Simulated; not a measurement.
# Cu2CaS2Cd, r2SCAN: a self-consistent calculation at fixed positions

Program: an electronic-structure code (development build), plane waves with its own PAW datasets. The cell is a crystal's, with a point defect. It was generated, and needn't be a real material.

## Input

Lengths are in Å, energies in eV and positions fractional. Keys for the starting density, mixing and convergence are left out.

```yaml
crystal:
  lattice:
    - [2.129649, 3.827509, -0.082781]
    - [-2.069116, 3.79256, -0.104947]
    - [0.036697, -0.17944, 7.1991]
  atoms:
    - { symbol: Cu, position: [0.374295, 0.343406, 0.380444] }
    - { symbol: Cu, position: [0.710227, 0.628632, 0.634445] }
    - { symbol: Ca, position: [0.022323, 0.040438, 0.005819] }
    - { symbol: S, position: [0.288546, 0.339357, 0.753347] }
    - { symbol: S, position: [0.636344, 0.663385, 0.257924] }
    - { symbol: Cd, position: [0.014405, 0.872405, 0.558944] }
kpoints:
  mp_grid: { grid: [5, 5, 3], shift: [0.0, 0.0, 0.0] }
magnetization:
  spin_polarized: true
scf:
  occupations: { method: cold, width: 0.149 }
hamiltonian:
  pseudopotentials: { kind: paw }
  xc: r2scan
basis:
  ecutwfc: 500
```

## Result

- Free energy: -25165.0474 eV per cell, -4194.1746 eV per atom (its zero depends on the PAW datasets)
- Energy extrapolated to zero smearing: -25165.0469 eV per cell
- Valence electrons: 80
- k-points at the start of the run: 38
- Spin: collinear, with every site's spin moment under 0.01 μB

Electrons near each atom are the smooth valence density's integral over a sphere (radii in Å: Cu 1.40, Ca 1.40, S 1.32, Cd 1.40). The spheres may overlap, only waves up to 11 Å⁻¹ are summed, and the values aren't ionic charges.

| Atom | Electrons |
|---|---|
| Cu 1 | 18.50 |
| Cu 2 | 18.77 |
| Ca 3 | 8.35 |
| S 4 | 5.42 |
| S 5 | 5.30 |
| Cd 6 | 19.18 |

Long-wave Fourier components of the smooth valence density, as its integral over the cell times exp(-iG·r), in electrons:

| h k l | d, Å | Re | Im |
|---|---|---|---|
| 0 0 1 | 7.192 | -33.8 | 7.51 |
| 1 1 0 | 3.806 | 2.47 | 8.70 |
| 1 0 0 | 3.702 | 3.35 | 1.08 |
| 0 1 0 | 3.651 | -6.59 | 7.52 |
| 0 0 2 | 3.596 | 9.81 | -10.0 |
| 1 1 -1 | 3.435 | -8.12 | -12.0 |
| 1 0 -1 | 3.311 | 15.6 | -12.5 |
| 0 1 -1 | 3.300 | 25.0 | -10.5 |
| 1 1 1 | 3.297 | 14.1 | -14.6 |
| 1 0 1 | 3.273 | -9.62 | 8.91 |
| 0 1 1 | 3.212 | -5.79 | -7.91 |
| 1 1 -2 | 2.681 | 34.1 | 9.13 |
| 0 1 -2 | 2.606 | -13.2 | 7.60 |
| 1 0 -2 | 2.598 | -6.71 | 11.6 |

This state isn't known to be the ground state.
